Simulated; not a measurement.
# Cd, PBEsol: a self-consistent calculation at fixed positions

Program: an electronic-structure code (development build), plane waves with its own PAW datasets. The system is an isolated atom, molecule or cluster in a periodic box.

## Input

Lengths are in Å, energies in eV and positions fractional. Keys for the starting density, mixing and convergence are left out.

```yaml
crystal:
  lattice:
    - [10.579091, 0.0, 0.0]
    - [0.0, 8.866157, 0.0]
    - [0.0, 0.0, 11.550803]
  atoms:
    - { symbol: Cd, position: [0.519732, 0.993328, 0.718291] }
kpoints:
  mp_grid: { grid: [1, 1, 1], shift: [0.0, 0.0, 0.0] }
magnetization:
  spin_polarized: false
scf:
  occupations: { method: fermi_dirac }
  lower_state_search: "off"
hamiltonian:
  pseudopotentials: { kind: paw }
  xc: pbesol
basis:
  ecutwfc: 420
```

## Result

- Free energy: -8182.8699 eV per cell, -8182.8699 eV per atom (its zero depends on the PAW datasets)
- Energy extrapolated to zero smearing: -8182.8699 eV per cell
- Valence electrons: 20
- k-points at the start of the run: 1
- Spin: not polarised

Electrons near each atom are the smooth valence density's integral over a sphere (radii in Å: Cd 1.40). The spheres may overlap, only waves up to 11 Å⁻¹ are summed, and the values aren't ionic charges.

| Atom | Electrons |
|---|---|
| Cd 1 | 18.61 |

Long-wave Fourier components of the smooth valence density, as its integral over the cell times exp(-iG·r), in electrons:

| h k l | d, Å | Re | Im |
|---|---|---|---|
| 0 0 1 | 11.551 | -3.83 | 19.0 |
| 1 0 0 | 10.579 | -19.1 | 2.38 |
| 0 1 0 | 8.866 | 18.9 | 0.79 |
| 1 0 1 | 7.801 | 1.40 | -18.6 |
| 1 0 -1 | 7.801 | 5.93 | 17.7 |
| 0 1 1 | 7.033 | -4.39 | 17.9 |
| 0 1 -1 | 7.033 | -2.88 | -18.2 |
| 1 1 0 | 6.795 | -18.2 | 1.50 |
| 1 -1 0 | 6.795 | -18.0 | 3.02 |
| 1 1 1 | 5.857 | 2.08 | -17.6 |
| 1 1 -1 | 5.857 | 4.93 | 17.1 |
| 1 -1 1 | 5.857 | 0.59 | -17.8 |
| 1 -1 -1 | 5.857 | 6.34 | 16.6 |
| 0 0 2 | 5.775 | -16.3 | -6.87 |

This state isn't known to be the ground state.
